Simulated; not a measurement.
# Ge4Zn2, a composed functional: a self-consistent calculation at fixed positions

Program: an electronic-structure code (development build), plane waves with its own PAW datasets. The cell is a known structure type with other elements put in, then strained and with its atoms displaced. It was generated, and needn't be a real material.

## Input

Lengths are in Å, energies in eV and positions fractional. Keys for the starting density, mixing and convergence are left out.

```yaml
crystal:
  lattice:
    - [0.00514, 3.754398, -0.013245]
    - [3.832019, 0.00514, 0.003851]
    - [1.912098, 1.902065, -6.520207]
  atoms:
    - { symbol: Ge, position: [0.424543, 0.418436, 0.174329] }
    - { symbol: Ge, position: [0.147976, 0.66765, 0.684176] }
    - { symbol: Ge, position: [0.365833, 0.838789, 0.332621] }
    - { symbol: Ge, position: [0.588902, 0.560446, 0.850452] }
    - { symbol: Zn, position: [0.979878, 0.9854, 0.000575] }
    - { symbol: Zn, position: [0.759378, 0.26136, 0.485184] }
kpoints:
  mp_grid: { grid: [3, 3, 2], shift: [0, 0, 0] }
magnetization:
  spin_polarized: false
scf:
  occupations: { method: fermi_dirac }
hamiltonian:
  pseudopotentials: { kind: paw }
  xc:
    exchange: pbe
    correlation: pbe
    exx: { coeff: 0.331, omega: 0.199 }
basis:
  ecutwfc: 420
```

## Result

The hybrid ran on the mesh above. Its free energy and density were then corrected to a 5×5×3 mesh, by adding the change that a PBE run showed between the two meshes.

- Free energy: -23816.2596 eV per cell, -3969.3766 eV per atom (its zero depends on the PAW datasets)
- Valence electrons: 80
- k-points at the start of the run: 10
- Spin: not polarised

Electrons near each atom are the smooth valence density's integral over a sphere (radii in Å: Ge 1.40, Zn 1.40). The spheres may overlap, only waves up to 11 Å⁻¹ are summed, and the values aren't ionic charges.

| Atom | Electrons |
|---|---|
| Ge 1 | 13.85 |
| Ge 2 | 13.62 |
| Ge 3 | 13.62 |
| Ge 4 | 13.84 |
| Zn 5 | 11.28 |
| Zn 6 | 11.22 |

Long-wave Fourier components of the smooth valence density, as its integral over the cell times exp(-iG·r), in electrons:

| h k l | d, Å | Re | Im |
|---|---|---|---|
| 0 0 1 | 6.515 | 1.95 | -1.50 |
| 0 1 0 | 3.678 | -10.3 | 8.69 |
| 0 1 1 | 3.674 | -10.3 | -7.69 |
| 1 0 1 | 3.614 | -7.19 | 13.5 |
| 1 0 0 | 3.601 | -9.48 | -5.27 |
| 0 0 2 | 3.258 | -3.52 | 4.25 |
| 0 1 -1 | 2.876 | 7.51 | 9.99 |
| 0 1 2 | 2.871 | 9.25 | -9.40 |
| 1 0 2 | 2.850 | 5.98 | 8.45 |
| 1 0 -1 | 2.831 | 6.21 | -11.1 |
| 1 1 1 | 2.685 | 0.04 | 3.10 |
| 1 -1 0 | 2.678 | 0.06 | -1.38 |
| 1 1 2 | 2.486 | 32.5 | -0.67 |
| 1 -1 1 | 2.483 | 34.8 | -1.58 |

This state isn't known to be the ground state.
